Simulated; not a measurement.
# Sb4O8, PBE: a self-consistent calculation at fixed positions

Program: an electronic-structure code (development build), plane waves with its own PAW datasets. The cell is a known structure type with other elements put in, then strained and with its atoms displaced. It was generated, and needn't be a real material.

## Input

Lengths are in Å, energies in eV and positions fractional. Keys for the starting density, mixing and convergence are left out.

```yaml
crystal:
  lattice:
    - [4.704352, -0.277838, -0.098014]
    - [-0.277838, 4.728168, -0.070137]
    - [-0.15585, -0.111523, 7.424863]
  atoms:
    - { symbol: Sb, position: [0.024141, 0.015164, 0.998765] }
    - { symbol: Sb, position: [0.478965, 0.520266, 0.252635] }
    - { symbol: Sb, position: [0.976546, 0.985151, 0.504125] }
    - { symbol: Sb, position: [0.516207, 0.485909, 0.753778] }
    - { symbol: O, position: [0.149738, 0.269659, 0.179767] }
    - { symbol: O, position: [0.224235, 0.636731, 0.430965] }
    - { symbol: O, position: [0.854312, 0.724662, 0.678793] }
    - { symbol: O, position: [0.758993, 0.352817, 0.93384] }
    - { symbol: O, position: [0.634535, 0.234785, 0.571118] }
    - { symbol: O, position: [0.735653, 0.862639, 0.314951] }
    - { symbol: O, position: [0.361387, 0.768117, 0.067491] }
    - { symbol: O, position: [0.263247, 0.141332, 0.81807] }
kpoints:
  mp_grid: { grid: [4, 4, 3], shift: [0.0, 0.0, 0.5] }
magnetization:
  spin_polarized: false
scf:
  occupations: { method: fermi_dirac, width: 0.0189 }
  lower_state_search: "off"
hamiltonian:
  pseudopotentials: { kind: paw }
  xc: pbe
basis:
  ecutwfc: 420
```

## Result

- Free energy: -30466.3789 eV per cell, -2538.8649 eV per atom (its zero depends on the PAW datasets)
- Energy extrapolated to zero smearing: -30466.3758 eV per cell
- Valence electrons: 108
- k-points at the start of the run: 26
- Spin: not polarised

Electrons near each atom are the smooth valence density's integral over a sphere (radii in Å: Sb 1.40, O 0.95). The spheres may overlap, only waves up to 11 Å⁻¹ are summed, and the values aren't ionic charges.

| Atom | Electrons |
|---|---|
| Sb 1 | 13.75 |
| Sb 2 | 13.82 |
| Sb 3 | 13.70 |
| Sb 4 | 13.76 |
| O 5 | 5.89 |
| O 6 | 5.67 |
| O 7 | 5.81 |
| O 8 | 5.69 |
| O 9 | 5.68 |
| O 10 | 5.86 |
| O 11 | 5.69 |
| O 12 | 5.81 |

Long-wave Fourier components of the smooth valence density, as its integral over the cell times exp(-iG·r), in electrons:

| h k l | d, Å | Re | Im |
|---|---|---|---|
| 0 0 1 | 7.417 | 0.27 | 0.43 |
| 0 1 0 | 4.702 | -0.19 | 0.07 |
| 1 0 0 | 4.676 | -0.41 | -0.51 |
| 1 0 -1 | 4.038 | 7.51 | -8.57 |
| 0 1 -1 | 4.033 | -7.58 | -7.73 |
| 0 1 1 | 3.912 | 8.13 | -7.30 |
| 1 0 1 | 3.879 | -8.48 | -8.24 |
| 0 0 2 | 3.708 | 0.17 | -0.03 |
| 1 -1 0 | 3.531 | 36.1 | 0.20 |
| 1 -1 -1 | 3.199 | -20.1 | -1.09 |
| 1 -1 1 | 3.178 | 20.3 | -0.28 |
| 1 1 0 | 3.135 | 32.5 | 0.47 |
| 1 0 -2 | 2.971 | 28.1 | 0.71 |
| 0 1 -2 | 2.961 | 28.1 | 0.28 |

This state isn't known to be the ground state.
